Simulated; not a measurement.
# RbH, PBE: a self-consistent calculation at fixed positions

Program: an electronic-structure code (development build), plane waves with its own PAW datasets. The cell matches entry 9008709 of the Crystallography Open Database, at 1.039 times its volume per atom.

## Input

Lengths are in Å, energies in eV and positions fractional. Keys for the starting density, mixing and convergence are left out.

```yaml
crystal:
  lattice:
    - [0.0, 3.05698, 3.05698]
    - [3.05698, 0.0, 3.05698]
    - [3.05698, 3.05698, 0.0]
  atoms:
    - { symbol: Rb, position: [0.0, 0.0, 0.0] }
    - { symbol: H, position: [0.5, 0.5, 0.5] }
kpoints:
  mp_grid: { grid: [5, 5, 5], shift: [0.0, 0.0, 0.0] }
magnetization:
  spin_polarized: false
scf:
  occupations: { method: gaussian, width: 0.0174 }
  lower_state_search: "off"
hamiltonian:
  pseudopotentials: { kind: paw }
  xc: pbe
basis:
  ecutwfc: 420
```

## Result

- Free energy: -3283.5402 eV per cell, -1641.7701 eV per atom (its zero depends on the PAW datasets)
- Energy extrapolated to zero smearing: -3283.5402 eV per cell
- Valence electrons: 10
- k-points at the start of the run: 10
- Spin: not polarised

Electrons near each atom are the smooth valence density's integral over a sphere (radii in Å: Rb 1.40, H 0.66). The spheres may overlap, only waves up to 11 Å⁻¹ are summed, and the values aren't ionic charges.

| Atom | Electrons |
|---|---|
| Rb 1 | 7.45 |
| H 2 | 0.59 |

Long-wave Fourier components of the smooth valence density, as its integral over the cell times exp(-iG·r), in electrons:

| h k l | d, Å | Re | Im |
|---|---|---|---|
| 0 0 1 | 3.530 | 4.04 | 0.00 |
| 0 1 0 | 3.530 | 4.04 | 0.00 |
| 1 0 0 | 3.530 | 4.04 | 0.00 |
| 1 1 1 | 3.530 | 4.04 | 0.00 |
| 0 1 1 | 3.057 | 5.16 | 0.00 |
| 1 0 1 | 3.057 | 5.16 | 0.00 |
| 1 1 0 | 3.057 | 5.16 | 0.00 |
| 0 1 -1 | 2.162 | 2.78 | 0.00 |
| 1 0 -1 | 2.162 | 2.78 | 0.00 |
| 1 1 2 | 2.162 | 2.78 | 0.00 |
| 1 2 1 | 2.162 | 2.78 | 0.00 |
| 1 -1 0 | 2.162 | 2.78 | 0.00 |
| 2 1 1 | 2.162 | 2.78 | 0.00 |
| 1 1 -1 | 1.843 | 1.04 | 0.00 |

This state isn't known to be the ground state.
